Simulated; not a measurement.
# SiGe, r2SCAN: a self-consistent calculation at fixed positions

Program: an electronic-structure code (development build), plane waves with its own PAW datasets. The cell is a known structure type with other elements put in, at an estimated volume, with no exact symmetry. It was generated, and needn't be a real material.

## Input

Lengths are in Å, energies in eV and positions fractional. Keys for the starting density, mixing and convergence are left out.

```yaml
crystal:
  lattice:
    - [0.1105007, 2.45855984, 2.53821447]
    - [2.68041876, 0.07679952, 2.57191466]
    - [2.64751682, 2.45935907, 0.10970048]
  atoms:
    - { symbol: Si, position: [0.006278, 0.999745, 0.984909] }
    - { symbol: Ge, position: [0.237635, 0.251107, 0.275874] }
kpoints:
  mp_grid: { grid: [6, 6, 6], shift: [0.0, 0.5, 0.5] }
magnetization:
  spin_polarized: false
scf:
  occupations: { method: fermi_dirac }
  lower_state_search: "off"
hamiltonian:
  pseudopotentials: { kind: paw }
  xc: r2scan
basis:
  ecutwfc: 500
```

## Result

- Free energy: -4940.1836 eV per cell, -2470.0918 eV per atom (its zero depends on the PAW datasets)
- Energy extrapolated to zero smearing: -4940.1814 eV per cell
- Valence electrons: 18
- k-points at the start of the run: 108
- Spin: not polarised

Electrons near each atom are the smooth valence density's integral over a sphere (radii in Å: Si 1.40, Ge 1.40). The spheres may overlap, only waves up to 11 Å⁻¹ are summed, and the values aren't ionic charges.

| Atom | Electrons |
|---|---|
| Si 1 | 4.32 |
| Ge 2 | 13.98 |

Long-wave Fourier components of the smooth valence density, as its integral over the cell times exp(-iG·r), in electrons:

| h k l | d, Å | Re | Im |
|---|---|---|---|
| 1 1 1 | 3.007 | 2.06 | 9.85 |
| 0 1 0 | 2.884 | 0.96 | -9.57 |
| 1 0 0 | 2.842 | 1.71 | -9.49 |
| 0 0 1 | 2.839 | -0.56 | -9.27 |
| 0 1 1 | 2.605 | -8.12 | 1.59 |
| 1 1 0 | 2.497 | -8.08 | -0.62 |
| 1 0 1 | 2.419 | -7.96 | 0.77 |
| 1 2 1 | 1.854 | 6.74 | -0.68 |
| 1 1 2 | 1.799 | 6.30 | -1.69 |
| 2 1 1 | 1.764 | 6.44 | -0.09 |
| 1 0 -1 | 1.754 | 6.12 | 1.56 |
| 1 -1 0 | 1.747 | 6.30 | 0.55 |
| 0 1 -1 | 1.712 | 6.05 | 1.00 |
| 1 2 2 | 1.597 | -1.81 | -5.65 |

This state isn't known to be the ground state.
